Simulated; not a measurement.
# NaF11Zr2Pd, a composed functional: a self-consistent calculation at fixed positions

Program: an electronic-structure code (development build), plane waves with its own PAW datasets. The cell is strained, with displaced atoms. It was generated, and needn't be a real material.

## Input

Lengths are in Å, energies in eV and positions fractional. Keys for the starting density, mixing and convergence are left out.

```yaml
crystal:
  lattice:
    - [5.598096, -1.926421, 4.81938]
    - [-0.778549, 5.553946, 2.7e-05]
    - [-2.122223, -1.926451, 4.819296]
  atoms:
    - { symbol: Na, position: [0.02215, 0.977786, 0.972612] }
    - { symbol: F, position: [0.360428, 0.765062, 0.264827] }
    - { symbol: F, position: [0.646042, 0.28856, 0.74007] }
    - { symbol: F, position: [0.504107, 0.513213, 0.506798] }
    - { symbol: F, position: [0.713503, 0.234889, 0.201107] }
    - { symbol: F, position: [0.301652, 0.813907, 0.777907] }
    - { symbol: Zr, position: [0.217461, 0.513919, 0.506587] }
    - { symbol: Zr, position: [0.778958, 0.50601, 0.486319] }
    - { symbol: Pd, position: [0.500659, 0.015292, 0.023007] }
    - { symbol: F, position: [0.009579, 0.362293, 0.319135] }
    - { symbol: F, position: [0.000281, 0.642416, 0.652419] }
    - { symbol: F, position: [0.290702, 0.226988, 0.219827] }
    - { symbol: F, position: [0.714108, 0.784193, 0.796156] }
    - { symbol: F, position: [0.125839, 0.269627, 0.742647] }
    - { symbol: F, position: [0.861801, 0.716005, 0.25673] }
kpoints:
  mp_grid: { grid: [3, 4, 4], shift: [0.0, 0.0, 0.0] }
magnetization:
  spin_polarized: false
scf:
  occupations: { method: tetrahedron }
  lower_state_search: "off"
hamiltonian:
  pseudopotentials: { kind: paw }
  xc: { exchange: r2scan, correlation: pbe }
basis:
  ecutwfc: 500
```

## Result

- Free energy: -25785.9731 eV per cell, -1719.0649 eV per atom (its zero depends on the PAW datasets)
- Valence electrons: 128
- k-points at the start of the run: 26
- Spin: not polarised

Electrons near each atom are the smooth valence density's integral over a sphere (radii in Å: Na 1.40, F 0.96, Zr 1.40, Pd 1.40). The spheres may overlap, only waves up to 11 Å⁻¹ are summed, and the values aren't ionic charges.

| Atom | Electrons |
|---|---|
| Na 1 | 8.41 |
| F 2 | 6.82 |
| F 3 | 6.81 |
| F 4 | 6.82 |
| F 5 | 6.84 |
| F 6 | 6.80 |
| Zr 7 | 10.85 |
| Zr 8 | 11.25 |
| Pd 9 | 17.06 |
| F 10 | 6.89 |
| F 11 | 6.96 |
| F 12 | 6.81 |
| F 13 | 6.79 |
| F 14 | 6.80 |
| F 15 | 6.89 |

Long-wave Fourier components of the smooth valence density, as its integral over the cell times exp(-iG·r), in electrons:

| h k l | d, Å | Re | Im |
|---|---|---|---|
| 1 0 0 | 6.861 | -3.85 | -0.49 |
| 0 1 0 | 5.157 | -7.22 | 0.83 |
| 0 0 1 | 5.156 | -3.24 | -1.37 |
| 1 -1 0 | 4.820 | -14.7 | -5.80 |
| 1 0 1 | 4.819 | -11.3 | 3.24 |
| 1 -1 1 | 4.437 | -4.98 | 1.83 |
| 0 1 -1 | 4.044 | 54.7 | -3.54 |
| 1 1 0 | 3.660 | -12.3 | -3.13 |
| 1 0 -1 | 3.660 | -9.83 | -1.85 |
| 2 -1 1 | 3.473 | 3.19 | -4.04 |
| 2 0 0 | 3.431 | 0.61 | -2.08 |
| 0 1 1 | 3.347 | 35.4 | -2.09 |
| 2 -1 0 | 3.315 | 36.9 | 1.44 |
| 2 0 1 | 3.315 | 36.6 | -1.44 |

This state isn't known to be the ground state.
